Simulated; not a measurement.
# TaNiN2, a composed functional: a self-consistent calculation at fixed positions

Program: an electronic-structure code (development build), plane waves with its own PAW datasets. The cell is a known structure type with other elements put in, at an estimated volume. It was generated, and needn't be a real material.

## Input

Lengths are in Å, energies in eV and positions fractional. Keys for the starting density, mixing and convergence are left out.

```yaml
crystal:
  lattice:
    - [3.13269, 0.0, 0.0]
    - [-1.566345, 2.712993, 0.0]
    - [0.0, -1.808659, 5.806534]
  atoms:
    - { symbol: Ta, position: [0.5, 0.0, 0.5] }
    - { symbol: Ni, position: [0.0, 0.0, 0.0], spin: 2.0 }
    - { symbol: "N", position: [0.119, 0.238, 0.357] }
    - { symbol: "N", position: [0.881, 0.762, 0.643] }
kpoints:
  mp_grid: { grid: [7, 7, 3], shift: [0, 0, 0] }
magnetization:
  spin_polarized: true
scf:
  occupations: { method: fermi_dirac, width: 0.0579 }
hamiltonian:
  pseudopotentials: { kind: paw }
  xc:
    exchange: pbe
    correlation: pbe
    exx: { coeff: 0.152, omega: 0.291 }
basis:
  ecutwfc: 420
```

## Result

- Free energy: -16539.2997 eV per cell, -4134.8249 eV per atom (its zero depends on the PAW datasets)
- Energy extrapolated to zero smearing: -16539.2935 eV per cell
- Valence electrons: 41
- k-points at the start of the run: 44
- Spin: collinear
- Total spin moment of the cell: about 1.0 μB

Electrons near each atom are the smooth valence density's integral over a sphere (radii in Å: Ta 1.40, Ni 1.38, N 1.02). The spheres may overlap, only waves up to 11 Å⁻¹ are summed, and the values aren't ionic charges. The spin moments are the program's own, from other spheres that don't overlap.

| Atom | Electrons | Spin moment, μB |
|---|---|---|
| Ta 1 | 12.21 | 0.00 |
| Ni 2 | 17.24 | 1.09 |
| N 3 | 5.25 | -0.01 |
| N 4 | 5.25 | -0.01 |

Long-wave Fourier components of the smooth valence density, as its integral over the cell times exp(-iG·r), in electrons:

| h k l | d, Å | Re | Im |
|---|---|---|---|
| 0 0 1 | 5.806 | 0.31 | 0.00 |
| 0 0 2 | 2.903 | 18.1 | 0.00 |
| 0 1 -1 | 2.681 | 11.9 | 0.00 |
| 1 0 0 | 2.681 | 11.8 | 0.00 |
| 1 -1 0 | 2.681 | 11.8 | 0.00 |
| 1 0 -1 | 2.590 | 18.3 | 0.00 |
| 1 -1 1 | 2.590 | 18.3 | 0.00 |
| 0 1 0 | 2.590 | 18.4 | 0.00 |
| 0 1 -2 | 2.303 | 10.9 | 0.00 |
| 1 0 1 | 2.303 | 10.9 | 0.00 |
| 1 -1 -1 | 2.303 | 10.9 | 0.00 |
| 1 0 -2 | 2.140 | 3.12 | 0.00 |
| 1 -1 2 | 2.140 | 3.12 | 0.00 |
| 0 1 1 | 2.140 | 3.17 | 0.00 |

This state isn't known to be the ground state.
